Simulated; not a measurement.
# YCaS2, a composed functional: a self-consistent calculation at fixed positions

Program: an electronic-structure code (development build), plane waves with its own PAW datasets. The cell is a known structure type with other elements put in, then strained and with its atoms displaced. It was generated, and needn't be a real material.

## Input

Lengths are in Å, energies in eV and positions fractional. Keys for the starting density, mixing and convergence are left out.

```yaml
crystal:
  lattice:
    - [4.113365, -0.024434, 0.011121]
    - [-2.077843, 3.558219, -0.01272]
    - [-2.045139, 1.180394, 6.85619]
  atoms:
    - { symbol: "Y", position: [0.445611, 0.434823, 0.434785] }
    - { symbol: Ca, position: [0.980443, 0.963823, 0.003441] }
    - { symbol: S, position: [0.15816, 0.699832, 0.723684] }
    - { symbol: S, position: [0.739778, 0.293128, 0.26971] }
kpoints:
  mp_grid: { grid: [5, 5, 3], shift: [0.0, 0.5, 0.0] }
magnetization:
  spin_polarized: false
scf:
  occupations: { method: fermi_dirac }
  lower_state_search: "off"
hamiltonian:
  pseudopotentials: { kind: paw }
  xc: { exchange: r2scan, correlation: pbe }
basis:
  ecutwfc: 500
```

## Result

- Free energy: -7500.2974 eV per cell, -1875.0743 eV per atom (its zero depends on the PAW datasets)
- Energy extrapolated to zero smearing: -7500.2588 eV per cell
- Valence electrons: 33
- k-points at the start of the run: 38
- Spin: not polarised

Electrons near each atom are the smooth valence density's integral over a sphere (radii in Å: Y 1.40, Ca 1.40, S 1.32). The spheres may overlap, only waves up to 11 Å⁻¹ are summed, and the values aren't ionic charges.

| Atom | Electrons |
|---|---|
| Y 1 | 9.01 |
| Ca 2 | 8.36 |
| S 3 | 5.31 |
| S 4 | 5.65 |

Long-wave Fourier components of the smooth valence density, as its integral over the cell times exp(-iG·r), in electrons:

| h k l | d, Å | Re | Im |
|---|---|---|---|
| 0 0 1 | 6.864 | -1.36 | -3.79 |
| 1 -1 -1 | 3.520 | 2.02 | 2.70 |
| 0 1 0 | 3.497 | -1.52 | -1.01 |
| 1 0 0 | 3.490 | 2.12 | -0.76 |
| 0 0 2 | 3.432 | 3.85 | 3.90 |
| 1 -1 0 | 3.385 | 5.83 | -3.01 |
| 0 1 1 | 3.348 | 4.18 | 5.38 |
| 1 0 -1 | 3.345 | 5.80 | -1.46 |
| 1 -1 -2 | 2.928 | 13.3 | -3.00 |
| 0 1 -1 | 2.926 | 15.4 | 1.35 |
| 1 0 1 | 2.920 | 13.6 | 5.58 |
| 1 -1 1 | 2.709 | 1.08 | -1.99 |
| 0 1 2 | 2.682 | 5.85 | -3.22 |
| 1 0 -2 | 2.681 | 1.11 | 2.91 |

This state isn't known to be the ground state.
